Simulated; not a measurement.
# Gd4Hf4, a composed functional: a self-consistent calculation at fixed positions

Program: an electronic-structure code (development build), plane waves with its own PAW datasets. The cell is a known structure type with other elements put in, at an estimated volume. It was generated, and needn't be a real material.

## Input

Lengths are in Å, energies in eV and positions fractional. Keys for the starting density, mixing and convergence are left out.

```yaml
crystal:
  lattice:
    - [7.31468449, 0.0, 0.0]
    - [0.0, 4.74675142, 0.0]
    - [0.0, 0.0, 5.90334207]
  atoms:
    - { symbol: Gd, position: [0.185, 0.25, 0.144] }
    - { symbol: Gd, position: [0.315, 0.75, 0.644] }
    - { symbol: Gd, position: [0.685, 0.25, 0.356] }
    - { symbol: Gd, position: [0.815, 0.75, 0.856] }
    - { symbol: Hf, position: [0.04, 0.25, 0.653] }
    - { symbol: Hf, position: [0.46, 0.75, 0.153] }
    - { symbol: Hf, position: [0.54, 0.25, 0.847] }
    - { symbol: Hf, position: [0.96, 0.75, 0.347] }
kpoints:
  mp_grid: { grid: [3, 4, 3], shift: [0.5, 0.0, 0.0] }
magnetization:
  spin_polarized: false
scf:
  occupations: { method: cold, width: 0.037 }
  lower_state_search: "off"
hamiltonian:
  pseudopotentials: { kind: paw }
  xc: { exchange: { rpbe: 0.78, slater: 0.22 }, correlation: pbe }
basis:
  ecutwfc: 420
```

## Result

- Free energy: -99719.8940 eV per cell, -12464.9867 eV per atom (its zero depends on the PAW datasets)
- Energy extrapolated to zero smearing: -99719.8884 eV per cell
- Valence electrons: 176
- k-points at the start of the run: 12
- Spin: not polarised

Electrons near each atom are the smooth valence density's integral over a sphere (radii in Å: Gd 1.40, Hf 1.40). The spheres may overlap, only waves up to 11 Å⁻¹ are summed, and the values aren't ionic charges.

| Atom | Electrons |
|---|---|
| Gd 1 | 16.01 |
| Gd 2 | 16.01 |
| Gd 3 | 16.01 |
| Gd 4 | 16.01 |
| Hf 5 | 24.05 |
| Hf 6 | 24.05 |
| Hf 7 | 24.05 |
| Hf 8 | 24.05 |

Long-wave Fourier components of the smooth valence density, as its integral over the cell times exp(-iG·r), in electrons:

| h k l | d, Å | Re | Im |
|---|---|---|---|
| 1 0 1 | 4.594 | -34.1 | 0.00 |
| 1 0 -1 | 4.594 | -34.1 | 0.00 |
| 0 1 1 | 3.699 | 25.4 | 0.00 |
| 0 1 -1 | 3.699 | -25.4 | 0.00 |
| 2 0 0 | 3.657 | 34.7 | 0.00 |
| 1 1 1 | 3.301 | -15.3 | 0.00 |
| 1 1 -1 | 3.301 | -15.3 | 0.00 |
| 1 -1 1 | 3.301 | 15.3 | 0.00 |
| 1 -1 -1 | 3.301 | 15.3 | 0.00 |
| 2 0 1 | 3.109 | 3.15 | 0.00 |
| 2 0 -1 | 3.109 | -3.15 | 0.00 |
| 0 0 2 | 2.952 | -33.1 | 0.00 |
| 2 1 0 | 2.897 | -62.1 | 0.00 |
| 2 -1 0 | 2.897 | 62.1 | 0.00 |

This state isn't known to be the ground state.
